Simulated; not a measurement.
# SbNi3Mn, PBE: a self-consistent calculation at fixed positions

Program: an electronic-structure code (development build), plane waves with its own PAW datasets. The system is an isolated atom, molecule or cluster in a periodic box.

## Input

Lengths are in Å, energies in eV and positions fractional. Keys for the starting density, mixing and convergence are left out.

```yaml
crystal:
  lattice:
    - [15.735559, 0.0, 0.0]
    - [0.0, 15.735559, 0.0]
    - [0.0, 0.0, 15.735559]
  atoms:
    - { symbol: Sb, position: [0.5, 0.5, 0.5] }
    - { symbol: Ni, position: [0.593001, 0.406999, 0.406999], spin: 2 }
    - { symbol: Ni, position: [0.593001, 0.593001, 0.406999], spin: 2 }
    - { symbol: Mn, position: [0.686002, 0.5, 0.5], spin: 4.5 }
    - { symbol: Ni, position: [0.406999, 0.406999, 0.593001], spin: 2 }
kpoints:
  mp_grid: { grid: [1, 1, 1], shift: [0.0, 0.0, 0.0] }
magnetization:
  spin_polarized: true
scf:
  occupations: { method: fermi_dirac }
hamiltonian:
  pseudopotentials: { kind: paw }
  xc: pbe
basis:
  ecutwfc: 420
```

## Result

- Free energy: -27891.5138 eV per cell, -5578.3028 eV per atom (its zero depends on the PAW datasets)
- Energy extrapolated to zero smearing: -27891.3539 eV per cell
- Valence electrons: 84
- k-points at the start of the run: 1
- Spin: collinear
- Total spin moment of the cell: about 7.4 μB

Electrons near each atom are the smooth valence density's integral over a sphere (radii in Å: Sb 1.40, Ni 1.38, Mn 1.40). The spheres may overlap, only waves up to 11 Å⁻¹ are summed, and the values aren't ionic charges. The spin moments are the program's own, from other spheres that don't overlap.

| Atom | Electrons | Spin moment, μB |
|---|---|---|
| Sb 1 | 13.10 | -0.02 |
| Ni 2 | 17.17 | 0.72 |
| Ni 3 | 17.14 | 0.80 |
| Mn 4 | 13.84 | 4.12 |
| Ni 5 | 17.02 | 0.81 |

Long-wave Fourier components of the smooth valence density, as its integral over the cell times exp(-iG·r), in electrons:

| h k l | d, Å | Re | Im |
|---|---|---|---|
| 0 0 1 | 15.736 | -73.9 | -9.83 |
| 0 1 0 | 15.736 | -73.9 | -9.76 |
| 1 0 0 | 15.736 | -65.0 | 23.3 |
| 0 1 1 | 11.127 | 70.8 | 16.2 |
| 0 1 -1 | 11.127 | 60.2 | -0.08 |
| 1 0 1 | 11.127 | 72.7 | -13.3 |
| 1 0 -1 | 11.127 | 40.8 | -29.4 |
| 1 1 0 | 11.127 | 51.4 | -13.3 |
| 1 -1 0 | 11.127 | 62.1 | -29.4 |
| 1 1 1 | 9.085 | -63.1 | 3.51 |
| 1 1 -1 | 9.085 | -27.9 | 22.6 |
| 1 -1 1 | 9.085 | -63.1 | 22.6 |
| 1 -1 -1 | 9.085 | -45.4 | 30.2 |
| 0 0 2 | 7.868 | 47.9 | 15.8 |

This state isn't known to be the ground state.
